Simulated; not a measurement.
# TmBa2, PBE: a self-consistent calculation at fixed positions

Program: an electronic-structure code (development build), plane waves with its own PAW datasets. The cell is a known structure type with other elements put in, at an estimated volume. It was generated, and needn't be a real material.

## Input

Lengths are in Å, energies in eV and positions fractional. Keys for the starting density, mixing and convergence are left out.

```yaml
crystal:
  lattice:
    - [0.0, 3.56001, 3.56001]
    - [3.56001, 0.0, 3.56001]
    - [3.56001, 3.56001, 0.0]
  atoms:
    - { symbol: Tm, position: [0.0, 0.0, 0.0] }
    - { symbol: Ba, position: [0.25, 0.25, 0.25] }
    - { symbol: Ba, position: [0.75, 0.75, 0.75] }
kpoints:
  mp_grid: { grid: [5, 5, 5], shift: [0.0, 0.0, 0.0] }
magnetization:
  spin_polarized: false
scf:
  occupations: { method: cold, width: 0.0282 }
  lower_state_search: "off"
hamiltonian:
  pseudopotentials: { kind: paw }
  xc: pbe
basis:
  ecutwfc: 420
```

## Result

- Free energy: -24806.0851 eV per cell, -8268.6950 eV per atom (its zero depends on the PAW datasets)
- Energy extrapolated to zero smearing: -24806.0850 eV per cell
- Valence electrons: 43
- k-points at the start of the run: 10
- Spin: not polarised

Electrons near each atom are the smooth valence density's integral over a sphere (radii in Å: Tm 1.40, Ba 1.40). The spheres may overlap, only waves up to 11 Å⁻¹ are summed, and the values aren't ionic charges.

| Atom | Electrons |
|---|---|
| Tm 1 | 21.35 |
| Ba 2 | 7.67 |
| Ba 3 | 7.67 |

Long-wave Fourier components of the smooth valence density, as its integral over the cell times exp(-iG·r), in electrons:

| h k l | d, Å | Re | Im |
|---|---|---|---|
| 0 0 1 | 4.111 | 18.3 | 0.00 |
| 0 1 0 | 4.111 | 18.3 | 0.00 |
| 1 0 0 | 4.111 | 18.3 | 0.00 |
| 1 1 1 | 4.111 | 18.3 | 0.00 |
| 0 1 1 | 3.560 | 8.42 | 0.00 |
| 1 0 1 | 3.560 | 8.42 | 0.00 |
| 1 1 0 | 3.560 | 8.42 | 0.00 |
| 0 1 -1 | 2.517 | 18.6 | 0.00 |
| 1 0 -1 | 2.517 | 18.6 | 0.00 |
| 1 1 2 | 2.517 | 18.6 | 0.00 |
| 1 2 1 | 2.517 | 18.6 | 0.00 |
| 1 -1 0 | 2.517 | 18.6 | 0.00 |
| 2 1 1 | 2.517 | 18.6 | 0.00 |
| 0 1 2 | 2.147 | 12.4 | 0.00 |

This state isn't known to be the ground state.
